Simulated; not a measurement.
# Li2Mg4GaIn, PBE: a self-consistent calculation at fixed positions

Program: an electronic-structure code (development build), plane waves with its own PAW datasets. The cell is a crystal's, with a point defect. It was generated, and needn't be a real material.

## Input

Lengths are in Å, energies in eV and positions fractional. Keys for the starting density, mixing and convergence are left out.

```yaml
crystal:
  lattice:
    - [-3.525594, 0.043524, 3.400144]
    - [3.406898, -0.068828, 3.281447]
    - [-0.112352, 6.370865, -0.025304]
  atoms:
    - { symbol: Li, position: [0.990613, 0.940948, 0.495538] }
    - { symbol: Li, position: [0.47376, 0.454456, 0.995369] }
    - { symbol: Mg, position: [0.932145, 0.447001, 0.252164] }
    - { symbol: Mg, position: [0.568331, 0.036343, 0.788646] }
    - { symbol: Mg, position: [0.922981, 0.514846, 0.784406] }
    - { symbol: Mg, position: [0.539804, 0.989722, 0.250404] }
    - { symbol: Ga, position: [0.931511, 0.022651, 0.044798] }
    - { symbol: In, position: [0.494143, 0.43381, 0.513346] }
kpoints:
  mp_grid: { grid: [4, 4, 3], shift: [0.5, 0.0, 0.0] }
magnetization:
  spin_polarized: false
scf:
  occupations: { method: fermi_dirac }
  lower_state_search: "off"
hamiltonian:
  pseudopotentials: { kind: paw }
  xc: pbe
basis:
  ecutwfc: 420
```

## Result

- Free energy: -17484.2205 eV per cell, -2185.5276 eV per atom (its zero depends on the PAW datasets)
- Energy extrapolated to zero smearing: -17484.1821 eV per cell
- Valence electrons: 72
- k-points at the start of the run: 24
- Spin: not polarised

Electrons near each atom are the smooth valence density's integral over a sphere (radii in Å: Li 1.40, Mg 1.40, Ga 1.40, In 1.40). The spheres may overlap, only waves up to 11 Å⁻¹ are summed, and the values aren't ionic charges.

| Atom | Electrons |
|---|---|
| Li 1 | 2.67 |
| Li 2 | 2.81 |
| Mg 3 | 9.13 |
| Mg 4 | 9.13 |
| Mg 5 | 9.00 |
| Mg 6 | 9.17 |
| Ga 7 | 12.26 |
| In 8 | 11.68 |

Long-wave Fourier components of the smooth valence density, as its integral over the cell times exp(-iG·r), in electrons:

| h k l | d, Å | Re | Im |
|---|---|---|---|
| 0 0 1 | 6.368 | 4.06 | -2.82 |
| 1 0 0 | 4.894 | -0.89 | 17.2 |
| 0 1 0 | 4.725 | 1.80 | -8.91 |
| 1 0 1 | 3.914 | 13.5 | 2.38 |
| 0 1 -1 | 3.849 | 15.6 | 4.98 |
| 1 0 -1 | 3.848 | 13.9 | 8.75 |
| 0 1 1 | 3.743 | 13.1 | -3.61 |
| 1 -1 0 | 3.463 | -8.26 | 0.34 |
| 1 1 0 | 3.339 | -5.08 | 6.07 |
| 0 0 2 | 3.184 | -7.95 | 0.56 |
| 1 -1 1 | 3.087 | 3.14 | 7.32 |
| 1 -1 -1 | 3.000 | -8.00 | 7.71 |
| 1 1 -1 | 2.968 | 3.63 | 1.36 |
| 1 1 1 | 2.947 | -5.65 | -1.79 |

This state isn't known to be the ground state.
